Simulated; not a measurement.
# LiCoO2, r2SCAN0: a self-consistent calculation at fixed positions

Program: an electronic-structure code (development build), plane waves with its own PAW datasets. The cell matches entry 4505482 of the Crystallography Open Database, at 0.977 times its volume per atom.

## Input

Lengths are in Å, energies in eV and positions fractional. Keys for the starting density, mixing and convergence are left out.

```yaml
crystal:
  lattice:
    - [1.396371, 2.418584, 0.0]
    - [-1.396371, 2.418584, 0.0]
    - [0.0, -1.612389, 4.646835]
  atoms:
    - { symbol: Li, position: [0.0, 0.0, 0.0], spin: 0.0 }
    - { symbol: Co, position: [0.5, 0.5, 0.5], spin: 3.0 }
    - { symbol: O, position: [0.2397, 0.2397, 0.7191], spin: 0.0 }
    - { symbol: O, position: [0.7603, 0.7603, 0.2809], spin: 0.0 }
kpoints:
  mp_grid: { grid: [5, 5, 2], shift: [0, 0, 0] }
magnetization:
  spin_polarized: true
scf:
  occupations: { method: fermi_dirac }
hamiltonian:
  pseudopotentials: { kind: paw }
  xc: r2scan0
basis:
  ecutwfc: 500
```

## Result

The hybrid ran on the mesh above. Its free energy and density were then corrected to a 7×7×4 mesh, by adding the change that an r2SCAN run showed between the two meshes.

- Free energy: -6472.5616 eV per cell, -1618.1404 eV per atom (its zero depends on the PAW datasets)
- Valence electrons: 32
- k-points at the start of the run: 18
- Spin: collinear, with every site's spin moment under 0.01 μB

Electrons near each atom are the smooth valence density's integral over a sphere (radii in Å: Li 1.40, Co 1.39, O 0.95). The spheres may overlap, only waves up to 11 Å⁻¹ are summed, and the values aren't ionic charges.

| Atom | Electrons |
|---|---|
| Li 1 | 3.53 |
| Co 2 | 17.98 |
| O 3 | 5.84 |
| O 4 | 5.84 |

Long-wave Fourier components of the smooth valence density, as its integral over the cell times exp(-iG·r), in electrons:

| h k l | d, Å | Re | Im |
|---|---|---|---|
| 0 0 1 | 4.647 | -14.3 | 0.00 |
| 0 1 0 | 2.383 | -8.77 | 0.00 |
| 1 1 -1 | 2.383 | -8.77 | 0.00 |
| 1 0 0 | 2.383 | -8.77 | 0.00 |
| 0 0 2 | 2.323 | 5.57 | 0.00 |
| 0 1 -1 | 2.285 | 5.06 | 0.00 |
| 1 1 0 | 2.285 | 5.06 | 0.00 |
| 1 0 -1 | 2.285 | 5.06 | 0.00 |
| 0 1 1 | 1.987 | 16.8 | 0.00 |
| 1 1 -2 | 1.987 | 16.8 | 0.00 |
| 1 0 1 | 1.987 | 16.8 | 0.00 |
| 0 1 -2 | 1.827 | -5.73 | 0.00 |
| 1 0 -2 | 1.827 | -5.73 | 0.00 |
| 1 1 1 | 1.827 | -5.73 | 0.00 |

This state isn't known to be the ground state. A hybrid can settle in a wrong state on a partly filled d or f shell, so these values are doubtful.
